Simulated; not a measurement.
# Mn2Sn2O6, r2SCAN: a self-consistent calculation at fixed positions

Program: an electronic-structure code (development build), plane waves with its own PAW datasets. The cell matches entry 1004021 of the Crystallography Open Database, at 0.981 times its volume per atom.

## Input

Lengths are in Å, energies in eV and positions fractional. Keys for the starting density, mixing and convergence are left out.

```yaml
crystal:
  lattice:
    - [0.0, -3.010072, 4.391498]
    - [2.48513, -1.698424, -4.391498]
    - [3.217946, 1.698424, 4.391498]
  atoms:
    - { symbol: Mn, position: [0.6383, 0.3617, 0.0851] }
    - { symbol: Mn, position: [0.3617, 0.6383, 0.9149] }
    - { symbol: Sn, position: [0.8488, 0.1512, 0.4536] }
    - { symbol: Sn, position: [0.1512, 0.8488, 0.5464] }
    - { symbol: O, position: [0.04, 0.557, 0.744] }
    - { symbol: O, position: [0.443, 0.227, 0.744] }
    - { symbol: O, position: [0.773, 0.96, 0.744] }
    - { symbol: O, position: [0.96, 0.443, 0.256] }
    - { symbol: O, position: [0.557, 0.773, 0.256] }
    - { symbol: O, position: [0.227, 0.04, 0.256] }
kpoints:
  mp_grid: { grid: [4, 4, 4], shift: [0.0, 0.0, 0.0] }
magnetization:
  spin_polarized: false
scf:
  occupations: { method: cold, width: 0.0314 }
  lower_state_search: "off"
hamiltonian:
  pseudopotentials: { kind: paw }
  xc: r2scan
basis:
  ecutwfc: 500
```

## Result

- Free energy: -23292.6063 eV per cell, -2329.2606 eV per atom (its zero depends on the PAW datasets)
- Energy extrapolated to zero smearing: -23292.6066 eV per cell
- Valence electrons: 94
- k-points at the start of the run: 14
- Spin: not polarised

Electrons near each atom are the smooth valence density's integral over a sphere (radii in Å: Mn 1.40, Sn 1.40, O 0.95). The spheres may overlap, only waves up to 11 Å⁻¹ are summed, and the values aren't ionic charges.

| Atom | Electrons |
|---|---|
| Mn 1 | 14.24 |
| Mn 2 | 14.24 |
| Sn 3 | 12.73 |
| Sn 4 | 12.73 |
| O 5 | 5.74 |
| O 6 | 5.74 |
| O 7 | 5.74 |
| O 8 | 5.74 |
| O 9 | 5.74 |
| O 10 | 5.74 |

Long-wave Fourier components of the smooth valence density, as its integral over the cell times exp(-iG·r), in electrons:

| h k l | d, Å | Re | Im |
|---|---|---|---|
| 0 0 1 | 4.804 | -0.04 | 0.00 |
| 0 1 0 | 4.391 | -2.06 | 0.00 |
| 1 -1 1 | 4.391 | -2.06 | 0.00 |
| 1 0 0 | 4.391 | -2.06 | 0.00 |
| 0 1 -1 | 3.884 | -14.2 | 0.00 |
| 1 -1 0 | 3.884 | -14.2 | 0.00 |
| 1 0 1 | 3.884 | -14.2 | 0.00 |
| 1 0 -1 | 2.839 | -27.7 | 0.00 |
| 1 -1 2 | 2.839 | -27.7 | 0.00 |
| 0 1 1 | 2.839 | -27.7 | 0.00 |
| 1 -2 1 | 2.662 | 22.1 | 0.00 |
| 1 1 0 | 2.662 | 22.1 | 0.00 |
| 2 -1 1 | 2.662 | 22.1 | 0.00 |
| 0 1 -2 | 2.444 | 5.92 | 0.00 |

This state isn't known to be the ground state.
